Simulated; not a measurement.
# Cs2Pr2Ag2Se6, r2SCAN: a self-consistent calculation at fixed positions

Program: an electronic-structure code (development build), plane waves with its own PAW datasets. The cell is a known structure type with other elements put in, at an estimated volume. It was generated, and needn't be a real material.

## Input

Lengths are in Å, energies in eV and positions fractional. Keys for the starting density, mixing and convergence are left out.

```yaml
crystal:
  lattice:
    - [4.204998, 0.0, 0.0]
    - [2.102499, -7.846796, 0.0]
    - [0.0, 0.0, -10.976189]
  atoms:
    - { symbol: Cs, position: [0.74239, 0.51522, 0.75] }
    - { symbol: Cs, position: [0.25761, 0.48478, 0.25] }
    - { symbol: Pr, position: [0.0, 0.0, 0.0] }
    - { symbol: Pr, position: [0.0, 0.0, 0.5] }
    - { symbol: Ag, position: [0.45766, 0.08468, 0.75] }
    - { symbol: Ag, position: [0.54234, 0.91532, 0.25] }
    - { symbol: Se, position: [0.37962, 0.24076, 0.95493] }
    - { symbol: Se, position: [0.62038, 0.75924, 0.45493] }
    - { symbol: Se, position: [0.62038, 0.75924, 0.04507] }
    - { symbol: Se, position: [0.37962, 0.24076, 0.54507] }
    - { symbol: Se, position: [0.05921, 0.88158, 0.75] }
    - { symbol: Se, position: [0.94079, 0.11842, 0.25] }
kpoints:
  mp_grid: { grid: [5, 3, 2], shift: [0.0, 0.5, 0.5] }
magnetization:
  spin_polarized: false
scf:
  occupations: { method: fermi_dirac, width: 0.0649 }
  lower_state_search: standard
hamiltonian:
  pseudopotentials: { kind: paw }
  xc: r2scan
basis:
  ecutwfc: 500
```

## Result

- Free energy: -73360.7725 eV per cell, -6113.3977 eV per atom (its zero depends on the PAW datasets)
- Energy extrapolated to zero smearing: -73360.6651 eV per cell
- Valence electrons: 178
- k-points at the start of the run: 8
- Spin: not polarised

Electrons near each atom are the smooth valence density's integral over a sphere (radii in Å: Cs 1.40, Pr 1.40, Ag 1.40, Se 1.40). The spheres may overlap, only waves up to 11 Å⁻¹ are summed, and the values aren't ionic charges.

| Atom | Electrons |
|---|---|
| Cs 1 | 6.70 |
| Cs 2 | 6.70 |
| Pr 3 | 10.37 |
| Pr 4 | 10.37 |
| Ag 5 | 18.20 |
| Ag 6 | 18.20 |
| Se 7 | 15.10 |
| Se 8 | 15.10 |
| Se 9 | 15.10 |
| Se 10 | 15.10 |
| Se 11 | 15.13 |
| Se 12 | 15.13 |

Long-wave Fourier components of the smooth valence density, as its integral over the cell times exp(-iG·r), in electrons:

| h k l | d, Å | Re | Im |
|---|---|---|---|
| 0 1 0 | 7.847 | 63.8 | 0.00 |
| 0 1 1 | 6.383 | 12.6 | 0.00 |
| 0 1 -1 | 6.383 | -12.6 | 0.00 |
| 0 0 2 | 5.488 | -6.75 | 0.00 |
| 0 1 2 | 4.497 | -16.6 | 0.00 |
| 0 1 -2 | 4.497 | -16.6 | 0.00 |
| 1 0 0 | 4.062 | -27.3 | 0.00 |
| 1 1 0 | 4.062 | -27.3 | 0.00 |
| 0 2 0 | 3.923 | -9.90 | 0.00 |
| 1 0 1 | 3.809 | 17.5 | 0.00 |
| 1 0 -1 | 3.809 | -17.5 | 0.00 |
| 1 1 1 | 3.809 | -17.5 | 0.00 |
| 1 1 -1 | 3.809 | 17.5 | 0.00 |
| 0 2 1 | 3.695 | 3.70 | 0.00 |

This state isn't known to be the ground state.
